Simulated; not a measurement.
# Pb2Mn2O6, BLYP +U: a self-consistent calculation at fixed positions

Program: an electronic-structure code (development build), plane waves with its own PAW datasets. The cell is a known structure type with other elements put in, at an estimated volume. It was generated, and needn't be a real material.

## Input

Lengths are in Å, energies in eV and positions fractional. Keys for the starting density, mixing and convergence are left out.

```yaml
crystal:
  lattice:
    - [5.69040074, 0.0, 0.0]
    - [-2.84520037, 4.92803473, 0.0]
    - [0.0, -3.28535312, 4.72249048]
  atoms:
    - { symbol: Pb, position: [0.0, 0.0, 0.0] }
    - { symbol: Pb, position: [0.5, 0.0, 0.5] }
    - { symbol: Mn, position: [0.22155, 0.4431, 0.66465], spin: 4.5 }
    - { symbol: Mn, position: [0.72155, 0.4431, 0.16465], spin: -4.5 }
    - { symbol: O, position: [0.40199, 0.92428, 0.86017] }
    - { symbol: O, position: [0.93589, 0.33788, 0.86017] }
    - { symbol: O, position: [0.52229, 0.45818, 0.86017] }
    - { symbol: O, position: [0.43589, 0.45818, 0.36017] }
    - { symbol: O, position: [0.02229, 0.92428, 0.36017] }
    - { symbol: O, position: [0.90199, 0.33788, 0.36017] }
kpoints:
  mp_grid: { grid: [4, 5, 4], shift: [0.0, 0.0, 0.0] }
magnetization:
  spin_polarized: true
scf:
  occupations: { method: fermi_dirac }
hamiltonian:
  pseudopotentials: { kind: paw }
  xc: blyp
  hubbard:
    projectors: all-electron-ortho-atomic
    sites: [{ species: Mn, l: d, u_eff: 6.99 }]
basis:
  ecutwfc: 420
```

## Result

- Free energy: -35089.8389 eV per cell, -3508.9839 eV per atom (its zero depends on the PAW datasets)
- Energy extrapolated to zero smearing: -35089.7831 eV per cell
- Valence electrons: 94
- k-points at the start of the run: 42
- Spin: collinear
- Total spin moment of the cell: about -6.2 μB

Electrons near each atom are the smooth valence density's integral over a sphere (radii in Å: Pb 1.40, Mn 1.40, O 0.95). The spheres may overlap, only waves up to 11 Å⁻¹ are summed, and the values aren't ionic charges. The spin moments are the program's own, from other spheres that don't overlap.

| Atom | Electrons | Spin moment, μB |
|---|---|---|
| Pb 1 | 11.89 | 0.08 |
| Pb 2 | 11.89 | 0.08 |
| Mn 3 | 14.56 | -3.73 |
| Mn 4 | 14.56 | -3.73 |
| O 5 | 5.61 | 0.34 |
| O 6 | 5.61 | 0.34 |
| O 7 | 5.61 | 0.34 |
| O 8 | 5.61 | 0.34 |
| O 9 | 5.61 | 0.34 |
| O 10 | 5.61 | 0.34 |

Long-wave Fourier components of the smooth valence density, as its integral over the cell times exp(-iG·r), in electrons:

| h k l | d, Å | Re | Im |
|---|---|---|---|
| 0 1 0 | 4.045 | -9.29 | -14.9 |
| 1 0 -1 | 4.045 | -9.29 | 14.9 |
| 1 -1 1 | 4.045 | -9.29 | -14.9 |
| 1 0 1 | 2.876 | 24.7 | 6.95 |
| 1 -1 -1 | 2.876 | 24.7 | -6.94 |
| 0 1 -2 | 2.876 | 24.7 | -6.95 |
| 1 1 -1 | 2.845 | 24.3 | 0.00 |
| 1 -2 1 | 2.845 | 24.3 | 0.00 |
| 2 -1 0 | 2.845 | 24.3 | 0.00 |
| 1 1 0 | 2.437 | 8.33 | -6.86 |
| 1 1 -2 | 2.437 | -8.33 | -6.86 |
| 1 -2 0 | 2.437 | -8.33 | -6.86 |
| 1 -2 2 | 2.437 | 8.33 | -6.86 |
| 2 -1 1 | 2.437 | -8.33 | 6.86 |

This state isn't known to be the ground state.
